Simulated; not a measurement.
# Cr2O4H2, r2SCAN +U: a self-consistent calculation at fixed positions

Program: an electronic-structure code (development build), plane waves with its own PAW datasets. The cell is a known structure type with other elements put in, at an estimated volume. It was generated, and needn't be a real material.

## Input

Lengths are in Å, energies in eV and positions fractional. Keys for the starting density, mixing and convergence are left out.

```yaml
crystal:
  lattice:
    - [5.05389435, 0.0, 0.0]
    - [0.0, 4.53693724, 0.0]
    - [0.0, 0.0, 3.06488973]
  atoms:
    - { symbol: Cr, position: [0.0, 0.29, 0.0] }
    - { symbol: Cr, position: [0.5, 0.71, 0.5] }
    - { symbol: O, position: [0.35, 0.475, 0.0] }
    - { symbol: O, position: [0.85, 0.525, 0.5] }
    - { symbol: O, position: [0.648, 0.007, 0.0] }
    - { symbol: O, position: [0.148, 0.993, 0.5] }
    - { symbol: H, position: [0.529, 0.22, 0.0] }
    - { symbol: H, position: [0.029, 0.78, 0.5] }
kpoints:
  mp_grid: { grid: [4, 4, 6], shift: [0.0, 0.0, 0.5] }
magnetization:
  spin_polarized: true
scf:
  occupations: { method: gaussian, width: 0.0177 }
hamiltonian:
  pseudopotentials: { kind: paw }
  xc: r2scan
  hubbard:
    projectors: all-electron-ortho-atomic
    sites: [{ species: Cr, l: d, u_eff: 2.41 }]
basis:
  ecutwfc: 500
```

## Result

- Free energy: -9073.1032 eV per cell, -1134.1379 eV per atom (its zero depends on the PAW datasets)
- Energy extrapolated to zero smearing: -9073.1032 eV per cell
- Valence electrons: 54
- k-points at the start of the run: 27
- Spin: collinear
- Total spin moment of the cell: about 6.0 μB

Electrons near each atom are the smooth valence density's integral over a sphere (radii in Å: Cr 1.40, O 0.95, H 0.66). The spheres may overlap, only waves up to 11 Å⁻¹ are summed, and the values aren't ionic charges. The spin moments are the program's own, from other spheres that don't overlap.

| Atom | Electrons | Spin moment, μB |
|---|---|---|
| Cr 1 | 13.42 | 2.51 |
| Cr 2 | 13.42 | 2.51 |
| O 3 | 5.78 | -0.03 |
| O 4 | 5.78 | -0.03 |
| O 5 | 5.76 | -0.03 |
| O 6 | 5.76 | -0.03 |
| H 7 | 0.77 | 0.00 |
| H 8 | 0.77 | 0.00 |

Long-wave Fourier components of the smooth valence density, as the integral over the cell of the density times exp(-iG·r), in electrons:

| h k l | d, Å | Re | Im |
|---|---|---|---|
| 0 1 0 | 4.537 | -5.14 | 0.00 |
| 1 1 0 | 3.376 | -0.67 | -16.8 |
| 1 -1 0 | 3.376 | 0.67 | 16.8 |
| 1 0 1 | 2.621 | 6.26 | 0.02 |
| 1 0 -1 | 2.621 | 6.26 | 0.02 |
| 0 1 1 | 2.540 | 0.00 | -18.3 |
| 0 1 -1 | 2.540 | 0.00 | -18.3 |
| 2 0 0 | 2.527 | 12.5 | -0.29 |
| 1 1 1 | 2.269 | -3.97 | 11.4 |
| 1 1 -1 | 2.269 | -3.97 | 11.4 |
| 1 -1 1 | 2.269 | -3.97 | 11.4 |
| 1 -1 -1 | 2.269 | -3.97 | 11.4 |
| 0 2 0 | 2.268 | 0.11 | 0.00 |
| 2 1 0 | 2.208 | -3.37 | -13.1 |

This state isn't known to be the ground state.
